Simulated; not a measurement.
# IrLa2In8, r2SCAN: a self-consistent calculation at fixed positions

Program: an electronic-structure code (development build), plane waves with its own PAW datasets. The cell is strained, with displaced atoms. It was generated, and needn't be a real material.

## Input

Lengths are in Å, energies in eV and positions fractional. Keys for the starting density, mixing and convergence are left out.

```yaml
crystal:
  lattice:
    - [4.621688, 0.049737, 0.021096]
    - [0.049737, 4.685628, -0.029005]
    - [0.055192, -0.075884, 12.13958]
  atoms:
    - { symbol: Ir, position: [0.998908, 0.009095, 0.484624] }
    - { symbol: La, position: [0.034001, 0.987916, 0.800747] }
    - { symbol: La, position: [0.016078, 0.975667, 0.19127] }
    - { symbol: In, position: [0.516252, 0.974223, 0.991798] }
    - { symbol: In, position: [0.00874, 0.473035, 0.999982] }
    - { symbol: In, position: [0.987395, 0.497398, 0.62716] }
    - { symbol: In, position: [0.448943, 0.023315, 0.612132] }
    - { symbol: In, position: [0.987699, 0.525377, 0.377855] }
    - { symbol: In, position: [0.497066, 0.978636, 0.37373] }
    - { symbol: In, position: [0.455251, 0.527459, 0.81027] }
    - { symbol: In, position: [0.505544, 0.481464, 0.200858] }
kpoints:
  mp_grid: { grid: [4, 4, 2], shift: [0.5, 0.5, 0.0] }
magnetization:
  spin_polarized: false
scf:
  occupations: { method: fermi_dirac }
  lower_state_search: "off"
hamiltonian:
  pseudopotentials: { kind: paw }
  xc: r2scan
basis:
  ecutwfc: 500
```

## Result

- Free energy: -69377.3848 eV per cell, -6307.0350 eV per atom (its zero depends on the PAW datasets)
- Energy extrapolated to zero smearing: -69377.2993 eV per cell
- Valence electrons: 143
- k-points at the start of the run: 16
- Spin: not polarised

Electrons near each atom are the smooth valence density's integral over a sphere (radii in Å: Ir 1.40, La 1.40, In 1.40). The spheres may overlap, only waves up to 11 Å⁻¹ are summed, and the values aren't ionic charges.

| Atom | Electrons |
|---|---|
| Ir 1 | 16.11 |
| La 2 | 8.37 |
| La 3 | 8.32 |
| In 4 | 11.48 |
| In 5 | 11.48 |
| In 6 | 11.52 |
| In 7 | 11.59 |
| In 8 | 11.62 |
| In 9 | 11.64 |
| In 10 | 11.56 |
| In 11 | 11.52 |

Long-wave Fourier components of the smooth valence density, as its integral over the cell times exp(-iG·r), in electrons:

| h k l | d, Å | Re | Im |
|---|---|---|---|
| 0 0 1 | 12.139 | -12.1 | -1.60 |
| 0 0 2 | 6.069 | 8.45 | 4.70 |
| 0 1 0 | 4.684 | 7.44 | 2.63 |
| 1 0 0 | 4.621 | 7.95 | -5.84 |
| 0 1 -1 | 4.389 | -16.4 | 1.88 |
| 0 1 1 | 4.352 | -15.0 | -0.60 |
| 1 0 1 | 4.332 | -9.71 | 0.15 |
| 1 0 -1 | 4.305 | -20.3 | 0.21 |
| 0 0 3 | 4.046 | 4.94 | -0.36 |
| 0 1 -2 | 3.731 | 23.6 | -4.36 |
| 1 0 2 | 3.693 | 15.5 | 2.60 |
| 0 1 2 | 3.686 | 12.8 | 0.03 |
| 1 0 -2 | 3.660 | 16.3 | 3.27 |
| 1 1 0 | 3.326 | -12.5 | -3.62 |

This state isn't known to be the ground state.
